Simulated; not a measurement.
# Cl3PbCs, PBEsol: a self-consistent calculation at fixed positions

Program: an electronic-structure code (development build), plane waves with its own PAW datasets. The cell is a crystal's, with a point defect. It was generated, and needn't be a real material.

## Input

Lengths are in Å, energies in eV and positions fractional. Keys for the starting density, mixing and convergence are left out.

```yaml
crystal:
  lattice:
    - [5.496814, -0.16378, 0.068299]
    - [-0.16378, 5.535868, -0.024079]
    - [0.068299, -0.024079, 5.70205]
  atoms:
    - { symbol: Cl, position: [0.507272, 0.598866, 0.532644] }
    - { symbol: Cl, position: [0.011936, 0.474793, 0.51353] }
    - { symbol: Cl, position: [0.435236, 0.022876, 0.559586] }
    - { symbol: Pb, position: [0.58848, 0.424748, 0.995996] }
    - { symbol: Cs, position: [0.963151, 0.934061, 0.000171] }
kpoints:
  mp_grid: { grid: [4, 3, 3], shift: [0.0, 0.0, 0.0] }
magnetization:
  spin_polarized: false
scf:
  occupations: { method: fermi_dirac }
  lower_state_search: "off"
hamiltonian:
  pseudopotentials: { kind: paw }
  xc: pbesol
basis:
  ecutwfc: 420
```

## Result

- Free energy: -20524.9038 eV per cell, -4104.9808 eV per atom (its zero depends on the PAW datasets)
- Energy extrapolated to zero smearing: -20524.8338 eV per cell
- Valence electrons: 44
- k-points at the start of the run: 19
- Spin: not polarised

Electrons near each atom are the smooth valence density's integral over a sphere (radii in Å: Cl 1.28, Pb 1.40, Cs 1.40). The spheres may overlap, only waves up to 11 Å⁻¹ are summed, and the values aren't ionic charges.

| Atom | Electrons |
|---|---|
| Cl 1 | 6.10 |
| Cl 2 | 6.09 |
| Cl 3 | 6.09 |
| Pb 4 | 11.79 |
| Cs 5 | 6.67 |

Long-wave Fourier components of the smooth valence density, as its integral over the cell times exp(-iG·r), in electrons:

| h k l | d, Å | Re | Im |
|---|---|---|---|
| 0 0 1 | 5.701 | 0.40 | 4.15 |
| 0 1 0 | 5.528 | -8.96 | -1.07 |
| 1 0 0 | 5.488 | -8.56 | 4.85 |
| 1 -1 0 | 4.016 | 4.62 | -7.80 |
| 1 0 1 | 4.002 | 0.97 | 5.57 |
| 0 1 -1 | 3.984 | 0.11 | -4.02 |
| 0 1 1 | 3.954 | -0.18 | -3.30 |
| 1 0 -1 | 3.907 | -0.23 | 10.1 |
| 1 1 0 | 3.785 | 6.99 | -2.49 |
| 1 -1 1 | 3.319 | 11.9 | -9.51 |
| 1 -1 -1 | 3.248 | 10.8 | -7.74 |
| 1 1 1 | 3.170 | 15.6 | 3.90 |
| 1 1 -1 | 3.136 | 13.7 | 5.56 |
| 0 0 2 | 2.850 | 18.1 | -3.66 |

This state isn't known to be the ground state.
